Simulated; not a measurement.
# Bi2O6Al2, r2SCAN: a self-consistent calculation at fixed positions

Program: an electronic-structure code (development build), plane waves with its own PAW datasets. The cell is a slab in vacuum. It was generated, and needn't be a real material.

## Input

Lengths are in Å, energies in eV and positions fractional. Keys for the starting density, mixing and convergence are left out.

```yaml
crystal:
  lattice:
    - [5.238469, 0.0, 0.0]
    - [-2.220546, 4.627358, 0.0]
    - [0.0, 0.0, 13.308404]
  atoms:
    - { symbol: Bi, position: [0.715764, 0.286492, 0.273672] }
    - { symbol: Bi, position: [0.350162, 0.624973, 0.124068] }
    - { symbol: O, position: [0.754223, 0.575417, 0.110887] }
    - { symbol: O, position: [0.686164, 0.060755, 0.118489] }
    - { symbol: O, position: [0.560809, 0.665904, 0.266735] }
    - { symbol: O, position: [0.051071, 0.691219, 0.268729] }
    - { symbol: O, position: [0.05608, 0.196926, 0.280993] }
    - { symbol: O, position: [0.270448, 0.081709, 0.109871] }
    - { symbol: Al, position: [0.629903, 0.28133, 0.018584] }
    - { symbol: Al, position: [0.932733, 0.921571, 0.192913] }
kpoints:
  mp_grid: { grid: [4, 4, 1], shift: [0.0, 0.0, 0.0] }
magnetization:
  spin_polarized: false
scf:
  occupations: { method: fermi_dirac }
  lower_state_search: "off"
hamiltonian:
  pseudopotentials: { kind: paw }
  xc: r2scan
basis:
  ecutwfc: 500
```

## Result

- Free energy: -29310.8844 eV per cell, -2931.0884 eV per atom (its zero depends on the PAW datasets)
- Energy extrapolated to zero smearing: -29310.7675 eV per cell
- Valence electrons: 72
- k-points at the start of the run: 10
- Spin: not polarised

Electrons near each atom are the smooth valence density's integral over a sphere (radii in Å: Bi 1.40, O 0.95, Al 1.40). The spheres may overlap, only waves up to 11 Å⁻¹ are summed, and the values aren't ionic charges.

| Atom | Electrons |
|---|---|
| Bi 1 | 12.89 |
| Bi 2 | 12.77 |
| O 3 | 5.80 |
| O 4 | 5.84 |
| O 5 | 5.61 |
| O 6 | 5.71 |
| O 7 | 5.77 |
| O 8 | 5.67 |
| Al 9 | 2.63 |
| Al 10 | 4.01 |

Long-wave Fourier components of the smooth valence density, as its integral over the cell times exp(-iG·r), in electrons:

| h k l | d, Å | Re | Im |
|---|---|---|---|
| 0 0 1 | 13.308 | 22.7 | -56.6 |
| 0 0 2 | 6.654 | -25.6 | -23.1 |
| 1 0 0 | 4.723 | -5.81 | 6.61 |
| 0 1 0 | 4.627 | -7.11 | -1.09 |
| 1 0 1 | 4.451 | -0.95 | -0.23 |
| 1 0 -1 | 4.451 | -14.0 | -4.92 |
| 0 0 3 | 4.436 | -4.63 | 2.93 |
| 1 -1 0 | 4.388 | -5.67 | 2.09 |
| 0 1 1 | 4.371 | -2.41 | 10.3 |
| 0 1 -1 | 4.371 | 0.35 | -2.07 |
| 1 -1 1 | 4.167 | 2.02 | 6.40 |
| 1 -1 -1 | 4.167 | -2.25 | -3.41 |
| 1 0 2 | 3.851 | -8.80 | 1.95 |
| 1 0 -2 | 3.851 | 0.64 | -16.3 |

This state isn't known to be the ground state.
